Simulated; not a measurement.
# Mn2As2, PBE: a self-consistent calculation at fixed positions

Program: an electronic-structure code (development build), plane waves with its own PAW datasets. The cell is a known structure type with other elements put in, at an estimated volume. It was generated, and needn't be a real material.

## Input

Lengths are in Å, energies in eV and positions fractional. Keys for the starting density, mixing and convergence are left out.

```yaml
crystal:
  lattice:
    - [2.65974629, 2.65974629, 0.0]
    - [-2.65974629, 2.65974629, 0.0]
    - [0.0, 0.0, 5.31949259]
  atoms:
    - { symbol: Mn, position: [0.0, 0.0, 0.0], spin: 4.0 }
    - { symbol: Mn, position: [0.5, 0.5, 0.5], spin: 4.0 }
    - { symbol: As, position: [0.0, 0.0, 0.5] }
    - { symbol: As, position: [0.5, 0.5, 0.0] }
kpoints:
  mp_grid: { grid: [5, 5, 4], shift: [0.5, 0.5, 0.5] }
magnetization:
  spin_polarized: true
scf:
  occupations: { method: gaussian, width: 0.0268 }
hamiltonian:
  pseudopotentials: { kind: paw }
  xc: pbe
basis:
  ecutwfc: 420
```

## Result

- Free energy: -17510.1308 eV per cell, -4377.5327 eV per atom (its zero depends on the PAW datasets)
- Energy extrapolated to zero smearing: -17510.1300 eV per cell
- Valence electrons: 60
- k-points at the start of the run: 12
- Spin: collinear
- Total spin moment of the cell: about 7.7 μB

Electrons near each atom are the smooth valence density's integral over a sphere (radii in Å: Mn 1.40, As 1.40). The spheres may overlap, only waves up to 11 Å⁻¹ are summed, and the values aren't ionic charges. The spin moments are the program's own, from other spheres that don't overlap.

| Atom | Electrons | Spin moment, μB |
|---|---|---|
| Mn 1 | 14.10 | 3.80 |
| Mn 2 | 14.10 | 3.80 |
| As 3 | 14.12 | -0.11 |
| As 4 | 14.12 | -0.11 |

Long-wave Fourier components of the smooth valence density, as its integral over the cell times exp(-iG·r), in electrons:

| h k l | d, Å | Re | Im |
|---|---|---|---|
| 0 1 1 | 3.071 | 0.51 | 0.00 |
| 0 1 -1 | 3.071 | 0.51 | 0.00 |
| 1 0 1 | 3.071 | 0.51 | 0.00 |
| 1 0 -1 | 3.071 | 0.51 | 0.00 |
| 0 0 2 | 2.660 | 37.5 | 0.00 |
| 1 1 0 | 2.660 | 37.5 | 0.00 |
| 1 -1 0 | 2.660 | 37.5 | 0.00 |
| 1 1 2 | 1.881 | 27.5 | 0.00 |
| 1 1 -2 | 1.881 | 27.5 | 0.00 |
| 1 -1 2 | 1.881 | 27.5 | 0.00 |
| 1 -1 -2 | 1.881 | 27.5 | 0.00 |
| 0 2 0 | 1.881 | 27.5 | 0.00 |
| 2 0 0 | 1.881 | 27.5 | 0.00 |
| 0 1 3 | 1.604 | 0.56 | 0.00 |

This state isn't known to be the ground state.
